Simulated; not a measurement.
# Ga4Rh4Sb4, r2SCAN with spin-orbit coupling: a self-consistent calculation at fixed positions

Program: an electronic-structure code (development build), plane waves with its own PAW datasets. The cell is a known structure type with other elements put in, at an estimated volume. It was generated, and needn't be a real material.

## Input

Lengths are in Å, energies in eV and positions fractional. Keys for the starting density, mixing and convergence are left out.

```yaml
crystal:
  lattice:
    - [6.91564, 0.0, 0.0]
    - [0.0, 4.309463, 0.0]
    - [0.0, 0.0, 7.339598]
  atoms:
    - { symbol: Ga, position: [0.0117, 0.25, 0.7002] }
    - { symbol: Ga, position: [0.4883, 0.75, 0.2002] }
    - { symbol: Ga, position: [0.5117, 0.25, 0.7998] }
    - { symbol: Ga, position: [0.9883, 0.75, 0.2998] }
    - { symbol: Rh, position: [0.3032, 0.25, 0.4171] }
    - { symbol: Rh, position: [0.1968, 0.75, 0.9171] }
    - { symbol: Rh, position: [0.8032, 0.25, 0.0829] }
    - { symbol: Rh, position: [0.6968, 0.75, 0.5829] }
    - { symbol: Sb, position: [0.1892, 0.25, 0.0897] }
    - { symbol: Sb, position: [0.3108, 0.75, 0.5897] }
    - { symbol: Sb, position: [0.6892, 0.25, 0.4103] }
    - { symbol: Sb, position: [0.8108, 0.75, 0.9103] }
kpoints:
  mp_grid: { grid: [3, 4, 3], shift: [0.0, 0.0, 0.0] }
magnetization:
  noncollinear: true
  spin_orbit: true
scf:
  occupations: { method: fermi_dirac }
hamiltonian:
  pseudopotentials: { kind: paw_fr }
  xc: r2scan
basis:
  ecutwfc: 500
```

## Result

- Free energy: -66737.6182 eV per cell, -5561.4682 eV per atom (its zero depends on the PAW datasets)
- Energy extrapolated to zero smearing: -66737.5156 eV per cell
- Valence electrons: 180
- k-points at the start of the run: 12
- Spin: spinor wavefunctions, with every site's spin moment under 0.01 μB

Electrons near each atom are the smooth valence density's integral over a sphere (radii in Å: Ga 1.40, Rh 1.40, Sb 1.40). The spheres may overlap, only waves up to 11 Å⁻¹ are summed, and the values aren't ionic charges.

| Atom | Electrons |
|---|---|
| Ga 1 | 11.88 |
| Ga 2 | 11.88 |
| Ga 3 | 11.88 |
| Ga 4 | 11.88 |
| Rh 5 | 16.58 |
| Rh 6 | 16.58 |
| Rh 7 | 16.58 |
| Rh 8 | 16.58 |
| Sb 9 | 13.42 |
| Sb 10 | 13.42 |
| Sb 11 | 13.42 |
| Sb 12 | 13.42 |

Long-wave Fourier components of the smooth valence density, as its integral over the cell times exp(-iG·r), in electrons:

| h k l | d, Å | Re | Im |
|---|---|---|---|
| 1 0 1 | 5.033 | 17.8 | 0.00 |
| 1 0 -1 | 5.033 | 17.8 | 0.00 |
| 0 1 1 | 3.716 | -8.81 | 0.00 |
| 0 1 -1 | 3.716 | 8.81 | 0.00 |
| 0 0 2 | 3.670 | 10.3 | 0.00 |
| 2 0 0 | 3.458 | -27.6 | 0.00 |
| 1 1 1 | 3.273 | 8.90 | 0.00 |
| 1 1 -1 | 3.273 | 8.90 | 0.00 |
| 1 -1 1 | 3.273 | -8.90 | 0.00 |
| 1 -1 -1 | 3.273 | -8.90 | 0.00 |
| 1 0 2 | 3.242 | 4.17 | 0.00 |
| 1 0 -2 | 3.242 | -4.17 | 0.00 |
| 2 0 1 | 3.128 | 5.42 | 0.00 |
| 2 0 -1 | 3.128 | -5.42 | 0.00 |

This state isn't known to be the ground state.
